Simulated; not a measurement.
# K2O6N2F4Mg2, PBE: a self-consistent calculation at fixed positions

Program: an electronic-structure code (development build), plane waves with its own PAW datasets. The cell is a stack of two films. It was generated, and needn't be a real material.

## Input

Lengths are in Å, energies in eV and positions fractional. Keys for the starting density, mixing and convergence are left out.

```yaml
crystal:
  lattice:
    - [4.646247, 0.010126, -0.009729]
    - [0.012048, 5.538122, 0.004954]
    - [-0.017329, 0.007416, 8.275159]
  atoms:
    - { symbol: K, position: [0.029358, 0.092934, 0.451537] }
    - { symbol: K, position: [0.802268, 0.60335, 0.152642] }
    - { symbol: O, position: [0.687275, 0.09227, 0.144849] }
    - { symbol: O, position: [0.18032, 0.594279, 0.453957] }
    - { symbol: O, position: [0.307117, 0.302793, 0.145911] }
    - { symbol: O, position: [0.296835, 0.927344, 0.150637] }
    - { symbol: O, position: [0.546569, 0.782105, 0.45942] }
    - { symbol: O, position: [0.552611, 0.418102, 0.455193] }
    - { symbol: "N", position: [0.449474, 0.07872, 0.154474] }
    - { symbol: "N", position: [0.423661, 0.599271, 0.463653] }
    - { symbol: F, position: [0.956161, 0.170769, 0.921306] }
    - { symbol: F, position: [0.452616, 0.090749, 0.738268] }
    - { symbol: F, position: [0.327647, 0.586863, 0.73297] }
    - { symbol: F, position: [0.847172, 0.68135, 0.915993] }
    - { symbol: Mg, position: [0.642937, 0.362525, 0.836912] }
    - { symbol: Mg, position: [0.129961, 0.86565, 0.839708] }
kpoints:
  mp_grid: { grid: [4, 3, 2], shift: [0.5, 0.5, 0.0] }
magnetization:
  spin_polarized: false
scf:
  occupations: { method: fermi_dirac }
  lower_state_search: "off"
hamiltonian:
  pseudopotentials: { kind: paw }
  xc: pbe
basis:
  ecutwfc: 420
```

## Result

- Free energy: -14325.8773 eV per cell, -895.3673 eV per atom (its zero depends on the PAW datasets)
- Energy extrapolated to zero smearing: -14325.8773 eV per cell
- Valence electrons: 112
- k-points at the start of the run: 12
- Spin: not polarised

Electrons near each atom are the smooth valence density's integral over a sphere (radii in Å: K 1.40, O 0.95, N 1.02, F 0.96, Mg 1.40). The spheres may overlap, only waves up to 11 Å⁻¹ are summed, and the values aren't ionic charges.

| Atom | Electrons |
|---|---|
| K 1 | 7.82 |
| K 2 | 8.08 |
| O 3 | 6.35 |
| O 4 | 6.33 |
| O 5 | 5.77 |
| O 6 | 6.39 |
| O 7 | 6.25 |
| O 8 | 6.24 |
| N 9 | 7.65 |
| N 10 | 8.00 |
| F 11 | 6.75 |
| F 12 | 6.72 |
| F 13 | 6.73 |
| F 14 | 6.82 |
| Mg 15 | 9.35 |
| Mg 16 | 9.67 |

Long-wave Fourier components of the smooth valence density, as its integral over the cell times exp(-iG·r), in electrons:

| h k l | d, Å | Re | Im |
|---|---|---|---|
| 0 0 1 | 8.275 | 9.10 | 3.44 |
| 0 1 0 | 5.538 | 0.29 | 0.65 |
| 1 0 0 | 4.646 | -10.4 | -4.75 |
| 0 1 1 | 4.606 | 7.59 | -9.18 |
| 0 1 -1 | 4.599 | 11.1 | -3.42 |
| 0 0 2 | 4.138 | 1.21 | 11.7 |
| 1 0 -1 | 4.059 | 7.95 | 8.57 |
| 1 0 1 | 4.044 | 12.5 | 13.0 |
| 1 1 0 | 3.567 | 12.9 | -1.14 |
| 1 -1 0 | 3.552 | 1.55 | -12.6 |
| 0 1 2 | 3.317 | -10.2 | -2.27 |
| 0 1 -2 | 3.312 | -0.57 | 10.6 |
| 1 1 -1 | 3.278 | -5.35 | -15.6 |
| 1 1 1 | 3.273 | -12.5 | 15.8 |

This state isn't known to be the ground state.
